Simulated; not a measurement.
# Si2Mn2Gd, BLYP: a self-consistent calculation at fixed positions

Program: an electronic-structure code (development build), plane waves with its own PAW datasets. The cell is a known structure type with other elements put in, then strained and with its atoms displaced. It was generated, and needn't be a real material.

## Input

Lengths are in Å, energies in eV and positions fractional. Keys for the starting density, mixing and convergence are left out.

```yaml
crystal:
  lattice:
    - [0.011045, 3.88469, -0.016611]
    - [3.867615, 0.011045, 0.006002]
    - [1.931587, 1.969294, -5.020218]
  atoms:
    - { symbol: Si, position: [0.382043, 0.35974, 0.250039] }
    - { symbol: Si, position: [0.62518, 0.594613, 0.77605] }
    - { symbol: Mn, position: [0.735157, 0.241579, 0.503115] }
    - { symbol: Mn, position: [0.268038, 0.762424, 0.503389] }
    - { symbol: Gd, position: [0.00126, 0.029941, 0.004905] }
kpoints:
  mp_grid: { grid: [5, 5, 4], shift: [0.0, 0.5, 0.5] }
magnetization:
  spin_polarized: false
scf:
  occupations: { method: fermi_dirac, width: 0.0273 }
  lower_state_search: "off"
hamiltonian:
  pseudopotentials: { kind: paw }
  xc: blyp
basis:
  ecutwfc: 420
```

## Result

- Free energy: -18439.1127 eV per cell, -3687.8225 eV per atom (its zero depends on the PAW datasets)
- Energy extrapolated to zero smearing: -18439.0990 eV per cell
- Valence electrons: 56
- k-points at the start of the run: 50
- Spin: not polarised

Electrons near each atom are the smooth valence density's integral over a sphere (radii in Å: Si 1.40, Mn 1.40, Gd 1.40). The spheres may overlap, only waves up to 11 Å⁻¹ are summed, and the values aren't ionic charges.

| Atom | Electrons |
|---|---|
| Si 1 | 4.06 |
| Si 2 | 3.92 |
| Mn 3 | 14.97 |
| Mn 4 | 14.97 |
| Gd 5 | 16.00 |

Long-wave Fourier components of the smooth valence density, as its integral over the cell times exp(-iG·r), in electrons:

| h k l | d, Å | Re | Im |
|---|---|---|---|
| 0 0 1 | 5.015 | -11.3 | 0.05 |
| 1 0 1 | 3.633 | 12.0 | -0.26 |
| 0 1 0 | 3.612 | 10.9 | -2.70 |
| 1 0 0 | 3.612 | 7.26 | -0.01 |
| 0 1 1 | 3.605 | 7.79 | -2.78 |
| 1 1 1 | 2.749 | -8.22 | -1.27 |
| 1 -1 0 | 2.733 | -8.46 | 1.37 |
| 1 0 2 | 2.545 | 7.78 | -0.68 |
| 0 1 -1 | 2.533 | 8.39 | -1.22 |
| 0 1 2 | 2.525 | 10.7 | -2.28 |
| 1 0 -1 | 2.523 | 11.6 | 0.27 |
| 0 0 2 | 2.507 | 25.9 | -1.07 |
| 1 1 2 | 2.414 | 25.8 | -3.27 |
| 1 -1 1 | 2.408 | 26.2 | 0.92 |

This state isn't known to be the ground state.
